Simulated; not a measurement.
# Se2P2Rb2, a composed functional: a self-consistent calculation at fixed positions

Program: an electronic-structure code (development build), plane waves with its own PAW datasets. The cell is a known structure type with other elements put in, at an estimated volume. It was generated, and needn't be a real material.

## Input

Lengths are in Å, energies in eV and positions fractional. Keys for the starting density, mixing and convergence are left out.

```yaml
crystal:
  lattice:
    - [4.452617, 0.0, 0.0]
    - [0.0, 4.452617, 0.0]
    - [0.0, 0.0, 8.302993]
  atoms:
    - { symbol: Se, position: [0.0, 0.0, 0.0] }
    - { symbol: Se, position: [0.5, 0.5, 0.0] }
    - { symbol: P, position: [0.0, 0.5, 0.1764] }
    - { symbol: P, position: [0.5, 0.0, 0.8236] }
    - { symbol: Rb, position: [0.0, 0.5, 0.6414] }
    - { symbol: Rb, position: [0.5, 0.0, 0.3586] }
kpoints:
  mp_grid: { grid: [4, 4, 2], shift: [0.5, 0.5, 0.5] }
magnetization:
  spin_polarized: false
scf:
  occupations: { method: gaussian, width: 0.0271 }
  lower_state_search: "off"
hamiltonian:
  pseudopotentials: { kind: paw }
  xc: { exchange: { pbe: 0.47, slater: 0.53 }, correlation: vwn5 }
basis:
  ecutwfc: 420
```

## Result

- Free energy: -18849.2288 eV per cell, -3141.5381 eV per atom (its zero depends on the PAW datasets)
- Energy extrapolated to zero smearing: -18849.2237 eV per cell
- Valence electrons: 60
- k-points at the start of the run: 3
- Spin: not polarised

Electrons near each atom are the smooth valence density's integral over a sphere (radii in Å: Se 1.40, P 1.39, Rb 1.40). The spheres may overlap, only waves up to 11 Å⁻¹ are summed, and the values aren't ionic charges.

| Atom | Electrons |
|---|---|
| Se 1 | 14.94 |
| Se 2 | 14.94 |
| P 3 | 4.23 |
| P 4 | 4.23 |
| Rb 5 | 7.47 |
| Rb 6 | 7.47 |

Long-wave Fourier components of the smooth valence density, as its integral over the cell times exp(-iG·r), in electrons:

| h k l | d, Å | Re | Im |
|---|---|---|---|
| 0 0 1 | 8.303 | 24.2 | 0.00 |
| 0 0 2 | 4.152 | 19.6 | 0.00 |
| 0 1 1 | 3.924 | 0.00 | -3.54 |
| 0 1 -1 | 3.924 | 0.00 | 3.54 |
| 1 0 1 | 3.924 | 0.00 | 3.54 |
| 1 0 -1 | 3.924 | 0.00 | -3.54 |
| 1 1 0 | 3.148 | 9.68 | 0.00 |
| 1 -1 0 | 3.148 | 9.68 | 0.00 |
| 0 1 2 | 3.036 | 0.00 | 11.0 |
| 0 1 -2 | 3.036 | 0.00 | -11.0 |
| 1 0 2 | 3.036 | 0.00 | -11.0 |
| 1 0 -2 | 3.036 | 0.00 | 11.0 |
| 1 1 1 | 2.944 | 25.2 | 0.00 |
| 1 1 -1 | 2.944 | 25.2 | 0.00 |

This state isn't known to be the ground state.
